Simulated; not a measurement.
# Si2Nb, r2SCAN: a self-consistent calculation at fixed positions

Program: an electronic-structure code (development build), plane waves with its own PAW datasets. The cell is a known structure type with other elements put in, at an estimated volume. It was generated, and needn't be a real material.

## Input

Lengths are in Å, energies in eV and positions fractional. Keys for the starting density, mixing and convergence are left out.

```yaml
crystal:
  lattice:
    - [3.667854, 0.0, 0.0]
    - [-1.833927, 3.176456, 0.0]
    - [0.0, 0.0, 3.856554]
  atoms:
    - { symbol: Si, position: [0.3333, 0.6667, 0.5] }
    - { symbol: Si, position: [0.6666, 0.3333, 0.5] }
    - { symbol: Nb, position: [0.0, 0.0, 0.0] }
kpoints:
  mp_grid: { grid: [6, 6, 5], shift: [0.0, 0.0, 0.0] }
magnetization:
  spin_polarized: false
scf:
  occupations: { method: fermi_dirac, width: 0.13 }
  lower_state_search: "off"
hamiltonian:
  pseudopotentials: { kind: paw }
  xc: r2scan
basis:
  ecutwfc: 500
```

## Result

- Free energy: -5840.2428 eV per cell, -1946.7476 eV per atom (its zero depends on the PAW datasets)
- Energy extrapolated to zero smearing: -5840.1834 eV per cell
- Valence electrons: 21
- k-points at the start of the run: 39
- Spin: not polarised

Electrons near each atom are the smooth valence density's integral over a sphere (radii in Å: Si 1.40, Nb 1.40). The spheres may overlap, only waves up to 11 Å⁻¹ are summed, and the values aren't ionic charges.

| Atom | Electrons |
|---|---|
| Si 1 | 4.30 |
| Si 2 | 4.30 |
| Nb 3 | 11.27 |

Long-wave Fourier components of the smooth valence density, as its integral over the cell times exp(-iG·r), in electrons:

| h k l | d, Å | Re | Im |
|---|---|---|---|
| 0 0 1 | 3.857 | 4.73 | 0.00 |
| 0 1 0 | 3.176 | 5.90 | 0.00 |
| 1 0 0 | 3.176 | 5.90 | 0.00 |
| 1 -1 0 | 3.176 | 5.90 | 0.00 |
| 0 1 1 | 2.452 | 5.70 | 0.00 |
| 0 1 -1 | 2.452 | 5.70 | 0.00 |
| 1 0 1 | 2.452 | 5.70 | 0.00 |
| 1 0 -1 | 2.452 | 5.70 | 0.00 |
| 1 -1 1 | 2.452 | 5.70 | 0.00 |
| 1 -1 -1 | 2.452 | 5.70 | 0.00 |
| 0 0 2 | 1.928 | 3.42 | 0.00 |
| 1 1 0 | 1.834 | 2.80 | 0.00 |
| 1 -2 0 | 1.834 | 2.80 | 0.00 |
| 2 -1 0 | 1.834 | 2.80 | 0.00 |

This state isn't known to be the ground state.
